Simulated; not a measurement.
# RbLuO2, PBE0 with spin-orbit coupling: a self-consistent calculation at fixed positions

Program: an electronic-structure code (development build), plane waves with its own PAW datasets. The cell is strained, with displaced atoms. It was generated, and needn't be a real material.

## Input

Lengths are in Å, energies in eV and positions fractional. Keys for the starting density, mixing and convergence are left out.

```yaml
crystal:
  lattice:
    - [3.42738, -0.002301, 0.001038]
    - [-1.715683, 2.934529, 0.010695]
    - [0.003276, -1.931272, 6.342364]
  atoms:
    - { symbol: Rb, position: [0.994134, 0.001012, 0.999312] }
    - { symbol: Lu, position: [0.514622, 0.014309, 0.503461] }
    - { symbol: O, position: [0.236741, 0.448019, 0.66973] }
    - { symbol: O, position: [0.780859, 0.559731, 0.338042] }
kpoints:
  mp_grid: { grid: [4, 4, 2], shift: [0, 0, 0] }
magnetization:
  noncollinear: true
  spin_orbit: true
scf:
  occupations: { method: fermi_dirac, width: 0.047 }
hamiltonian:
  pseudopotentials: { kind: paw_fr }
  xc: pbe0
basis:
  ecutwfc: 420
```

## Result

The hybrid ran on the mesh above. Its free energy and density were then corrected to a 6×6×3 mesh, by adding the change that a PBE run showed between the two meshes.

- Free energy: -19140.5556 eV per cell, -4785.1389 eV per atom (its zero depends on the PAW datasets)
- Valence electrons: 46
- k-points at the start of the run: 20
- Spin: spinor wavefunctions, with every site's spin moment under 0.01 μB

Electrons near each atom are the smooth valence density's integral over a sphere (radii in Å: Rb 1.40, Lu 1.40, O 0.95). The spheres may overlap, only waves up to 11 Å⁻¹ are summed, and the values aren't ionic charges.

| Atom | Electrons |
|---|---|
| Rb 1 | 7.54 |
| Lu 2 | 23.15 |
| O 3 | 5.75 |
| O 4 | 5.75 |

Long-wave Fourier components of the smooth valence density, as its integral over the cell times exp(-iG·r), in electrons:

| h k l | d, Å | Re | Im |
|---|---|---|---|
| 0 0 1 | 6.350 | -21.1 | 0.66 |
| 0 0 2 | 3.175 | 17.5 | -0.51 |
| 1 -1 0 | 2.927 | -11.0 | 0.15 |
| 1 0 0 | 2.925 | -11.6 | 1.63 |
| 0 1 -1 | 2.896 | -11.2 | 1.10 |
| 1 -1 1 | 2.825 | 12.0 | 0.25 |
| 1 0 -1 | 2.821 | 12.2 | -0.78 |
| 0 1 0 | 2.809 | 12.0 | -1.31 |
| 1 -1 -1 | 2.518 | 24.6 | 0.39 |
| 1 0 1 | 2.518 | 24.9 | -2.12 |
| 0 1 -2 | 2.489 | 24.5 | -0.60 |
| 1 -1 2 | 2.334 | -6.30 | 0.36 |
| 0 1 1 | 2.333 | -6.05 | 1.34 |
| 1 0 -2 | 2.331 | -5.94 | 0.74 |

This state isn't known to be the ground state.
